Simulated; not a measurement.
# Os3ErV2, PBE: a self-consistent calculation at fixed positions

Program: an electronic-structure code (development build), plane waves with its own PAW datasets. The cell is a crystal's, with a point defect. It was generated, and needn't be a real material.

## Input

Lengths are in Å, energies in eV and positions fractional. Keys for the starting density, mixing and convergence are left out.

```yaml
crystal:
  lattice:
    - [-0.066287, -0.122325, 4.931706]
    - [3.192955, -3.201528, 2.501084]
    - [3.114602, 3.056889, -2.584433]
  atoms:
    - { symbol: Os, position: [0.264726, 0.424933, 0.950209] }
    - { symbol: Os, position: [0.725404, 0.960107, 0.385727] }
    - { symbol: Os, position: [0.650085, 0.648867, 0.975722] }
    - { symbol: Er, position: [0.998421, 0.989078, 0.027357] }
    - { symbol: V, position: [0.759007, 0.458317, 0.484954] }
    - { symbol: V, position: [0.236294, 0.506203, 0.476884] }
kpoints:
  mp_grid: { grid: [5, 4, 4], shift: [0.0, 0.0, 0.0] }
magnetization:
  spin_polarized: false
scf:
  occupations: { method: tetrahedron }
  lower_state_search: "off"
hamiltonian:
  pseudopotentials: { kind: paw }
  xc: pbe
basis:
  ecutwfc: 420
```

## Result

- Free energy: -52061.2809 eV per cell, -8676.8801 eV per atom (its zero depends on the PAW datasets)
- Valence electrons: 96
- k-points at the start of the run: 42
- Spin: not polarised

Electrons near each atom are the smooth valence density's integral over a sphere (radii in Å: Os 1.40, Er 1.40, V 1.40). The spheres may overlap, only waves up to 11 Å⁻¹ are summed, and the values aren't ionic charges.

| Atom | Electrons |
|---|---|
| Os 1 | 15.26 |
| Os 2 | 15.32 |
| Os 3 | 15.33 |
| Er 4 | 20.41 |
| V 5 | 12.88 |
| V 6 | 12.97 |

Long-wave Fourier components of the smooth valence density, as its integral over the cell times exp(-iG·r), in electrons:

| h k l | d, Å | Re | Im |
|---|---|---|---|
| 0 1 0 | 4.500 | -9.08 | 6.30 |
| 0 0 1 | 4.291 | 11.1 | -7.82 |
| 1 1 -1 | 3.937 | 5.04 | -5.44 |
| 1 0 -1 | 3.935 | -0.03 | -6.79 |
| 1 1 0 | 3.828 | 6.29 | 11.5 |
| 1 0 0 | 3.747 | 8.79 | 8.97 |
| 0 1 1 | 3.150 | 12.8 | -5.51 |
| 0 1 -1 | 3.063 | 9.21 | 14.3 |
| 1 2 -1 | 2.475 | 25.8 | -7.64 |
| 1 -1 -1 | 2.474 | 22.5 | -0.59 |
| 1 2 0 | 2.469 | 17.0 | 4.26 |
| 2 1 -1 | 2.463 | 19.3 | 2.78 |
| 1 0 -2 | 2.450 | 12.0 | 7.55 |
| 1 1 -2 | 2.430 | 17.0 | 9.44 |

This state isn't known to be the ground state.
